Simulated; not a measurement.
# Al16As15C, r2SCAN: a self-consistent calculation at fixed positions

Program: an electronic-structure code (development build), plane waves with its own PAW datasets. The cell is a crystal's, with a point defect. It was generated, and needn't be a real material.

## Input

Lengths are in Å, energies in eV and positions fractional. Keys for the starting density, mixing and convergence are left out.

```yaml
crystal:
  lattice:
    - [-5.69311382, 5.69311382, 5.69311382]
    - [5.69311382, -5.69311382, 5.69311382]
    - [5.69311382, 5.69311382, -5.69311382]
  atoms:
    - { symbol: Al, position: [0.0, 0.0, 0.001429644] }
    - { symbol: Al, position: [0.0, 0.251429644, 0.75] }
    - { symbol: Al, position: [0.0, 0.5, 0.5] }
    - { symbol: Al, position: [0.0, 0.75, 0.25] }
    - { symbol: Al, position: [0.251429644, 0.0, 0.75] }
    - { symbol: Al, position: [0.25, 0.25, 0.5] }
    - { symbol: Al, position: [0.25, 0.5, 0.25] }
    - { symbol: Al, position: [0.25, 0.75, 0.0] }
    - { symbol: Al, position: [0.5, 0.0, 0.5] }
    - { symbol: Al, position: [0.5, 0.25, 0.25] }
    - { symbol: Al, position: [0.5, 0.5, 0.0] }
    - { symbol: Al, position: [0.5, 0.75, 0.75] }
    - { symbol: Al, position: [0.75, 0.0, 0.25] }
    - { symbol: Al, position: [0.75, 0.25, 0.0] }
    - { symbol: Al, position: [0.75, 0.5, 0.75] }
    - { symbol: Al, position: [0.748570356, 0.748570356, 0.498570356] }
    - { symbol: As, position: [0.25, 0.25, 0.25] }
    - { symbol: As, position: [0.25, 0.5, 0.0] }
    - { symbol: As, position: [0.25, 0.75, 0.75] }
    - { symbol: As, position: [0.25, 0.0, 0.5] }
    - { symbol: As, position: [0.5, 0.25, 0.0] }
    - { symbol: As, position: [0.5, 0.5, 0.75] }
    - { symbol: As, position: [0.5, 0.75, 0.5] }
    - { symbol: As, position: [0.5, 0.0, 0.25] }
    - { symbol: As, position: [0.75, 0.25, 0.75] }
    - { symbol: As, position: [0.75, 0.5, 0.5] }
    - { symbol: As, position: [0.75, 0.75, 0.25] }
    - { symbol: As, position: [0.75, 0.0, 0.0] }
    - { symbol: As, position: [0.0, 0.25, 0.5] }
    - { symbol: As, position: [0.0, 0.5, 0.25] }
    - { symbol: As, position: [0.0, 0.75, 0.0] }
    - { symbol: C, position: [0.0, 0.0, 0.75], spin: 1.0 }
kpoints:
  mp_grid: { grid: [3, 3, 3], shift: [0.0, 0.0, 0.0] }
magnetization:
  spin_polarized: true
scf:
  occupations: { method: fermi_dirac }
hamiltonian:
  pseudopotentials: { kind: paw }
  xc: r2scan
basis:
  ecutwfc: 500
```

## Result

- Free energy: -81881.4070 eV per cell, -2558.7940 eV per atom (its zero depends on the PAW datasets)
- Energy extrapolated to zero smearing: -81881.3204 eV per cell
- Valence electrons: 277
- k-points at the start of the run: 4
- Spin: collinear

Electrons near each atom are the smooth valence density's integral over a sphere (radii in Å: Al 1.40, As 1.40, C 1.06). The spheres may overlap, only waves up to 11 Å⁻¹ are summed, and the values aren't ionic charges. The spin moments are the program's own, from other spheres that don't overlap.

| Atom | Electrons | Spin moment, μB |
|---|---|---|
| Al 1 | 2.02 | 0.00 |
| Al 2 | 2.02 | 0.00 |
| Al 3 | 2.16 | 0.00 |
| Al 4 | 2.16 | 0.00 |
| Al 5 | 2.02 | 0.00 |
| Al 6 | 2.16 | 0.00 |
| Al 7 | 2.16 | 0.00 |
| Al 8 | 2.16 | 0.00 |
| Al 9 | 2.16 | 0.00 |
| Al 10 | 2.16 | 0.00 |
| Al 11 | 2.16 | 0.00 |
| Al 12 | 2.16 | 0.00 |
| Al 13 | 2.16 | 0.00 |
| Al 14 | 2.16 | 0.00 |
| Al 15 | 2.16 | 0.00 |
| Al 16 | 2.02 | 0.00 |
| As 17 | 14.34 | 0.01 |
| As 18 | 14.34 | 0.01 |
| As 19 | 14.34 | 0.01 |
| As 20 | 14.34 | 0.01 |
| As 21 | 14.34 | 0.01 |
| As 22 | 14.35 | 0.01 |
| As 23 | 14.34 | 0.01 |
| As 24 | 14.35 | 0.01 |
| As 25 | 14.34 | 0.01 |
| As 26 | 14.34 | 0.01 |
| As 27 | 14.34 | 0.01 |
| As 28 | 14.34 | 0.01 |
| As 29 | 14.34 | 0.01 |
| As 30 | 14.35 | 0.01 |
| As 31 | 14.34 | 0.01 |
| C 32 | 3.26 | 0.36 |

Long-wave Fourier components of the smooth valence density, as its integral over the cell times exp(-iG·r), in electrons:

| h k l | d, Å | Re | Im |
|---|---|---|---|
| 0 0 1 | 8.051 | 0.00 | -10.3 |
| 0 1 0 | 8.051 | -10.3 | 0.00 |
| 0 1 -1 | 8.051 | 0.00 | 10.3 |
| 1 0 0 | 8.051 | -10.3 | 0.00 |
| 1 0 -1 | 8.051 | 0.00 | 10.3 |
| 1 -1 0 | 8.051 | -10.3 | 0.00 |
| 1 1 -1 | 5.693 | 0.00 | 9.73 |
| 1 -1 1 | 5.693 | 0.00 | -9.73 |
| 1 -1 -1 | 5.693 | 0.00 | 9.73 |
| 0 1 1 | 4.648 | 0.00 | -9.23 |
| 0 1 -2 | 4.648 | 9.23 | 0.00 |
| 0 2 -1 | 4.648 | 0.00 | 9.23 |
| 1 0 1 | 4.648 | 0.00 | -9.23 |
| 1 0 -2 | 4.648 | 9.23 | 0.00 |

This state isn't known to be the ground state.
